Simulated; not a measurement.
# CoS4Au2Ge, r2SCANh: a self-consistent calculation at fixed positions

Program: an electronic-structure code (development build), plane waves with its own PAW datasets. The cell is a known structure type with other elements put in, then strained and with its atoms displaced. It was generated, and needn't be a real material.

## Input

Lengths are in Å, energies in eV and positions fractional. Keys for the starting density, mixing and convergence are left out.

```yaml
crystal:
  lattice:
    - [0.019109, 5.437083, 0.055213]
    - [5.429563, 0.019109, -0.034148]
    - [2.758096, 2.673511, -5.306213]
  atoms:
    - { symbol: Co, position: [0.008171, 0.045223, 0.989186] }
    - { symbol: S, position: [0.393467, 0.373892, 0.758305] }
    - { symbol: S, position: [0.620945, 0.112058, 0.259915] }
    - { symbol: S, position: [0.86334, 0.872253, 0.726275] }
    - { symbol: S, position: [0.127703, 0.575618, 0.262609] }
    - { symbol: Au, position: [0.763672, 0.272261, 0.479075] }
    - { symbol: Au, position: [0.271678, 0.755428, 0.512393] }
    - { symbol: Ge, position: [0.533913, 0.49459, 0.974846] }
kpoints:
  mp_grid: { grid: [2, 2, 2], shift: [0, 0, 0] }
magnetization:
  spin_polarized: false
scf:
  occupations: { method: methfessel_paxton, width: 0.2856 }
hamiltonian:
  pseudopotentials: { kind: paw }
  xc: r2scanh
basis:
  ecutwfc: 500
```

## Result

The hybrid ran on the mesh above. Its free energy and density were then corrected to a 4×4×4 mesh, by adding the change that an r2SCAN run showed between the two meshes.

- Free energy: -39377.7329 eV per cell, -4922.2166 eV per atom (its zero depends on the PAW datasets)
- Valence electrons: 93
- k-points at the start of the run: 8
- Spin: not polarised

Electrons near each atom are the smooth valence density's integral over a sphere (radii in Å: Co 1.39, S 1.32, Au 1.40, Ge 1.40). The spheres may overlap, only waves up to 11 Å⁻¹ are summed, and the values aren't ionic charges.

| Atom | Electrons |
|---|---|
| Co 1 | 16.35 |
| S 2 | 5.72 |
| S 3 | 5.71 |
| S 4 | 5.60 |
| S 5 | 5.63 |
| Au 6 | 18.42 |
| Au 7 | 18.20 |
| Ge 8 | 13.22 |

Long-wave Fourier components of the smooth valence density, as its integral over the cell times exp(-iG·r), in electrons:

| h k l | d, Å | Re | Im |
|---|---|---|---|
| 0 0 1 | 5.316 | -5.93 | 1.96 |
| 1 0 0 | 4.881 | 2.02 | 2.22 |
| 0 1 1 | 4.860 | 0.12 | -5.48 |
| 0 1 0 | 4.810 | 0.38 | -5.16 |
| 1 0 1 | 4.800 | 5.86 | -0.49 |
| 1 1 1 | 3.855 | -3.22 | 1.46 |
| 1 -1 0 | 3.828 | -3.67 | 2.39 |
| 1 -1 -1 | 3.141 | 44.9 | -14.0 |
| 1 1 0 | 3.129 | 44.5 | 0.16 |
| 1 1 2 | 3.113 | 46.4 | -15.4 |
| 1 -1 1 | 3.072 | 46.5 | 13.4 |
| 1 0 -1 | 2.997 | 1.83 | 2.20 |
| 0 1 2 | 2.985 | 8.21 | -5.61 |
| 0 1 -1 | 2.950 | 6.15 | -4.22 |

This state isn't known to be the ground state.
